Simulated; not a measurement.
# Lu2Si4C4, r2SCAN: a self-consistent calculation at fixed positions

Program: an electronic-structure code (development build), plane waves with its own PAW datasets. The cell is a known structure type with other elements put in, then strained and with its atoms displaced. It was generated, and needn't be a real material.

## Input

Lengths are in Å, energies in eV and positions fractional. Keys for the starting density, mixing and convergence are left out.

```yaml
crystal:
  lattice:
    - [5.835772, 0.031216, 0.086235]
    - [0.031216, 6.005332, -0.038035]
    - [0.055864, -0.024639, 3.884329]
  atoms:
    - { symbol: Lu, position: [0.982134, 0.999578, 0.025706] }
    - { symbol: Lu, position: [0.474135, 0.490464, 0.985639] }
    - { symbol: Si, position: [0.373574, 0.885982, 0.480476] }
    - { symbol: Si, position: [0.136586, 0.361063, 0.466528] }
    - { symbol: Si, position: [0.643237, 0.153976, 0.505306] }
    - { symbol: Si, position: [0.845846, 0.630873, 0.486538] }
    - { symbol: C, position: [0.153894, 0.638138, 0.480819] }
    - { symbol: C, position: [0.339555, 0.170194, 0.503155] }
    - { symbol: C, position: [0.834725, 0.334583, 0.491088] }
    - { symbol: C, position: [0.668957, 0.820129, 0.520365] }
kpoints:
  mp_grid: { grid: [3, 3, 5], shift: [0.0, 0.0, 0.5] }
magnetization:
  spin_polarized: false
scf:
  occupations: { method: fermi_dirac }
  lower_state_search: "off"
hamiltonian:
  pseudopotentials: { kind: paw }
  xc: r2scan
basis:
  ecutwfc: 500
```

## Result

- Free energy: -33042.9487 eV per cell, -3304.2949 eV per atom (its zero depends on the PAW datasets)
- Energy extrapolated to zero smearing: -33042.8905 eV per cell
- Valence electrons: 82
- k-points at the start of the run: 23
- Spin: not polarised

Electrons near each atom are the smooth valence density's integral over a sphere (radii in Å: Lu 1.40, Si 1.40, C 1.06). The spheres may overlap, only waves up to 11 Å⁻¹ are summed, and the values aren't ionic charges.

| Atom | Electrons |
|---|---|
| Lu 1 | 22.87 |
| Lu 2 | 22.88 |
| Si 3 | 4.70 |
| Si 4 | 5.44 |
| Si 5 | 5.13 |
| Si 6 | 5.40 |
| C 7 | 4.21 |
| C 8 | 4.43 |
| C 9 | 4.48 |
| C 10 | 4.36 |

Long-wave Fourier components of the smooth valence density, as its integral over the cell times exp(-iG·r), in electrons:

| h k l | d, Å | Re | Im |
|---|---|---|---|
| 0 1 0 | 6.005 | -0.85 | -2.13 |
| 1 0 0 | 5.834 | 0.06 | -0.47 |
| 1 1 0 | 4.207 | 31.9 | 6.61 |
| 1 -1 0 | 4.162 | 33.5 | 4.13 |
| 0 0 1 | 3.883 | 19.7 | -2.22 |
| 0 1 -1 | 3.280 | 0.62 | 3.39 |
| 1 0 1 | 3.277 | -0.19 | -6.49 |
| 0 1 1 | 3.241 | 0.56 | -4.44 |
| 1 0 -1 | 3.190 | -0.02 | 3.73 |
| 0 2 0 | 3.002 | 29.1 | 1.73 |
| 2 0 0 | 2.917 | 27.2 | 9.12 |
| 1 -1 1 | 2.882 | 36.7 | 3.05 |
| 1 1 1 | 2.871 | 37.1 | 4.20 |
| 1 1 -1 | 2.836 | 36.8 | 6.88 |

This state isn't known to be the ground state.
